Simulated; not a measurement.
# O3SrHf, PBE with spin-orbit coupling: a self-consistent calculation at fixed positions

Program: an electronic-structure code (development build), plane waves with its own PAW datasets. The cell is strained, with displaced atoms. It was generated, and needn't be a real material.

## Input

Lengths are in Å, energies in eV and positions fractional. Keys for the starting density, mixing and convergence are left out.

```yaml
crystal:
  lattice:
    - [4.050776, -0.006704, -0.004429]
    - [-0.006704, 4.051375, 0.002122]
    - [-0.004429, 0.002122, 4.044119]
  atoms:
    - { symbol: O, position: [0.517464, 0.027812, 0.976731] }
    - { symbol: O, position: [0.984997, 0.494117, 0.991673] }
    - { symbol: O, position: [0.998065, 0.022579, 0.494815] }
    - { symbol: Sr, position: [0.539255, 0.497803, 0.506736] }
    - { symbol: Hf, position: [0.000503, 0.982403, 0.022357] }
kpoints:
  mp_grid: { grid: [5, 5, 5], shift: [0.0, 0.0, 0.0] }
magnetization:
  noncollinear: true
  spin_orbit: true
scf:
  occupations: { method: fermi_dirac }
hamiltonian:
  pseudopotentials: { kind: paw_fr }
  xc: pbe
basis:
  ecutwfc: 420
```

## Result

- Free energy: -20995.7510 eV per cell, -4199.1502 eV per atom (its zero depends on the PAW datasets)
- Energy extrapolated to zero smearing: -20995.7510 eV per cell
- Valence electrons: 54
- k-points at the start of the run: 63
- Spin: spinor wavefunctions, with every site's spin moment under 0.01 μB

Electrons near each atom are the smooth valence density's integral over a sphere (radii in Å: O 0.95, Sr 1.40, Hf 1.40). The spheres may overlap, only waves up to 11 Å⁻¹ are summed, and the values aren't ionic charges.

| Atom | Electrons |
|---|---|
| O 1 | 5.79 |
| O 2 | 5.80 |
| O 3 | 5.81 |
| Sr 4 | 8.03 |
| Hf 5 | 24.89 |

Long-wave Fourier components of the smooth valence density, as the integral over the cell of the density times exp(-iG·r), in electrons:

| h k l | d, Å | Re | Im |
|---|---|---|---|
| 0 1 0 | 4.051 | 19.1 | 0.29 |
| 1 0 0 | 4.051 | 19.6 | 2.62 |
| 0 0 1 | 4.044 | 19.1 | -1.70 |
| 1 -1 0 | 2.869 | 16.6 | -2.93 |
| 1 0 -1 | 2.865 | 16.7 | 2.84 |
| 0 1 1 | 2.864 | 16.8 | -0.67 |
| 0 1 -1 | 2.861 | 16.1 | 3.90 |
| 1 1 0 | 2.860 | 16.8 | 0.90 |
| 1 0 1 | 2.859 | 16.4 | -3.39 |
| 1 -1 -1 | 2.343 | 0.12 | 0.92 |
| 1 -1 1 | 2.338 | -0.13 | -4.55 |
| 1 1 -1 | 2.336 | 0.04 | 6.01 |
| 1 1 1 | 2.334 | 0.25 | 0.59 |
| 0 2 0 | 2.026 | 23.5 | 1.06 |

This state isn't known to be the ground state.
